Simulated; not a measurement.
# Tl4S4, a composed functional: a self-consistent calculation at fixed positions

Program: an electronic-structure code (development build), plane waves with its own PAW datasets. The cell matches entry 1538054 of the Crystallography Open Database, at 0.998 times its volume per atom.

## Input

Lengths are in Å, energies in eV and positions fractional. Keys for the starting density, mixing and convergence are left out.

```yaml
crystal:
  lattice:
    - [-3.890157, 3.890157, 3.397517]
    - [3.890157, -3.890157, 3.397517]
    - [3.890157, 3.890157, -3.397517]
  atoms:
    - { symbol: Tl, position: [0.75, 0.25, 0.5] }
    - { symbol: Tl, position: [0.25, 0.75, 0.5] }
    - { symbol: Tl, position: [0.25, 0.25, 0.0] }
    - { symbol: Tl, position: [0.75, 0.75, 0.0] }
    - { symbol: S, position: [0.679, 0.179, 0.858] }
    - { symbol: S, position: [0.179, 0.321, 0.5] }
    - { symbol: S, position: [0.321, 0.821, 0.142] }
    - { symbol: S, position: [0.821, 0.679, 0.5] }
kpoints:
  mp_grid: { grid: [4, 4, 3], shift: [0.0, 0.0, 0.5] }
magnetization:
  spin_polarized: false
scf:
  occupations: { method: fermi_dirac }
  lower_state_search: "off"
hamiltonian:
  pseudopotentials: { kind: paw }
  xc: { exchange: r2scan, correlation: pbesol }
basis:
  ecutwfc: 500
```

## Result

- Free energy: -49529.0604 eV per cell, -6191.1325 eV per atom (its zero depends on the PAW datasets)
- Energy extrapolated to zero smearing: -49529.0590 eV per cell
- Valence electrons: 76
- k-points at the start of the run: 17
- Spin: not polarised

Electrons near each atom are the smooth valence density's integral over a sphere (radii in Å: Tl 1.40, S 1.32). The spheres may overlap, only waves up to 11 Å⁻¹ are summed, and the values aren't ionic charges.

| Atom | Electrons |
|---|---|
| Tl 1 | 11.24 |
| Tl 2 | 11.24 |
| Tl 3 | 11.16 |
| Tl 4 | 11.16 |
| S 5 | 5.25 |
| S 6 | 5.25 |
| S 7 | 5.25 |
| S 8 | 5.25 |

Long-wave Fourier components of the smooth valence density, as its integral over the cell times exp(-iG·r), in electrons:

| h k l | d, Å | Re | Im |
|---|---|---|---|
| 0 0 1 | 5.502 | -3.42 | 0.00 |
| 1 -1 0 | 5.502 | -3.42 | 0.00 |
| 1 -1 1 | 3.890 | 25.3 | 0.00 |
| 1 -1 -1 | 3.890 | 25.3 | 0.00 |
| 1 1 -1 | 3.397 | -18.1 | 0.00 |
| 0 1 1 | 3.097 | 7.88 | 0.00 |
| 0 1 -2 | 3.097 | -7.88 | 0.00 |
| 1 0 1 | 3.097 | -7.88 | 0.00 |
| 1 0 -2 | 3.097 | 7.88 | 0.00 |
| 1 -2 0 | 3.097 | -7.88 | 0.00 |
| 1 -2 1 | 3.097 | 7.88 | 0.00 |
| 2 -1 0 | 3.097 | 7.88 | 0.00 |
| 2 -1 -1 | 3.097 | -7.88 | 0.00 |
| 2 0 -1 | 2.891 | -1.91 | 0.00 |

This state isn't known to be the ground state.
